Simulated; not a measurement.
# Ir3ScB, PBE0: a self-consistent calculation at fixed positions

Program: an electronic-structure code (development build), plane waves with its own PAW datasets. The cell is strained, with displaced atoms. It was generated, and needn't be a real material.

## Input

Lengths are in Å, energies in eV and positions fractional. Keys for the starting density, mixing and convergence are left out.

```yaml
crystal:
  lattice:
    - [4.034908, -0.028425, -0.00129]
    - [-0.028425, 4.031023, 0.016573]
    - [-0.00129, 0.016573, 4.036466]
  atoms:
    - { symbol: Ir, position: [0.006006, 0.499909, 0.488895], spin: 1.0 }
    - { symbol: Ir, position: [0.502154, 0.999072, 0.518297], spin: -1.0 }
    - { symbol: Ir, position: [0.478707, 0.482409, 0.003569], spin: 1.0 }
    - { symbol: Sc, position: [0.998717, 0.990647, 0.001482], spin: 0.0 }
    - { symbol: B, position: [0.499245, 0.50298, 0.50855], spin: 0.0 }
kpoints:
  mp_grid: { grid: [3, 3, 3], shift: [0, 0, 0] }
magnetization:
  spin_polarized: true
scf:
  occupations: { method: methfessel_paxton, width: 0.0601 }
hamiltonian:
  pseudopotentials: { kind: paw }
  xc: pbe0
basis:
  ecutwfc: 420
```

## Result

The hybrid ran on the mesh above. Its free energy and density were then corrected to a 5×5×5 mesh, by adding the change that a PBE run showed between the two meshes.

- Free energy: -38098.6527 eV per cell, -7619.7305 eV per atom (its zero depends on the PAW datasets)
- Valence electrons: 65
- k-points at the start of the run: 14
- Spin: collinear
- Total spin moment of the cell: about 0.2 μB

Electrons near each atom are the smooth valence density's integral over a sphere (radii in Å: Ir 1.40, Sc 1.40, B 1.15). The spheres may overlap, only waves up to 11 Å⁻¹ are summed, and the values aren't ionic charges. The spin moments are the program's own, from other spheres that don't overlap.

| Atom | Electrons | Spin moment, μB |
|---|---|---|
| Ir 1 | 16.44 | 0.06 |
| Ir 2 | 16.44 | 0.06 |
| Ir 3 | 16.45 | 0.05 |
| Sc 4 | 9.72 | -0.01 |
| B 5 | 4.23 | -0.01 |

Long-wave Fourier components of the smooth valence density, as its integral over the cell times exp(-iG·r), in electrons:

| h k l | d, Å | Re | Im |
|---|---|---|---|
| 0 0 1 | 4.036 | -6.50 | 0.32 |
| 1 0 0 | 4.035 | -6.52 | -1.93 |
| 0 1 0 | 4.031 | -6.54 | -0.82 |
| 1 -1 0 | 2.872 | -2.27 | 0.50 |
| 0 1 1 | 2.864 | -2.20 | 1.06 |
| 1 0 -1 | 2.854 | -2.13 | 0.68 |
| 1 0 1 | 2.853 | -2.27 | -2.66 |
| 0 1 -1 | 2.841 | -2.12 | -2.60 |
| 1 1 0 | 2.832 | -2.53 | 3.07 |
| 1 -1 -1 | 2.347 | 26.0 | -0.04 |
| 1 -1 1 | 2.333 | 25.8 | -1.01 |
| 1 1 1 | 2.324 | 25.5 | 1.27 |
| 1 1 -1 | 2.312 | 25.2 | 2.21 |
| 0 0 2 | 2.018 | 21.6 | -0.91 |

This state isn't known to be the ground state.
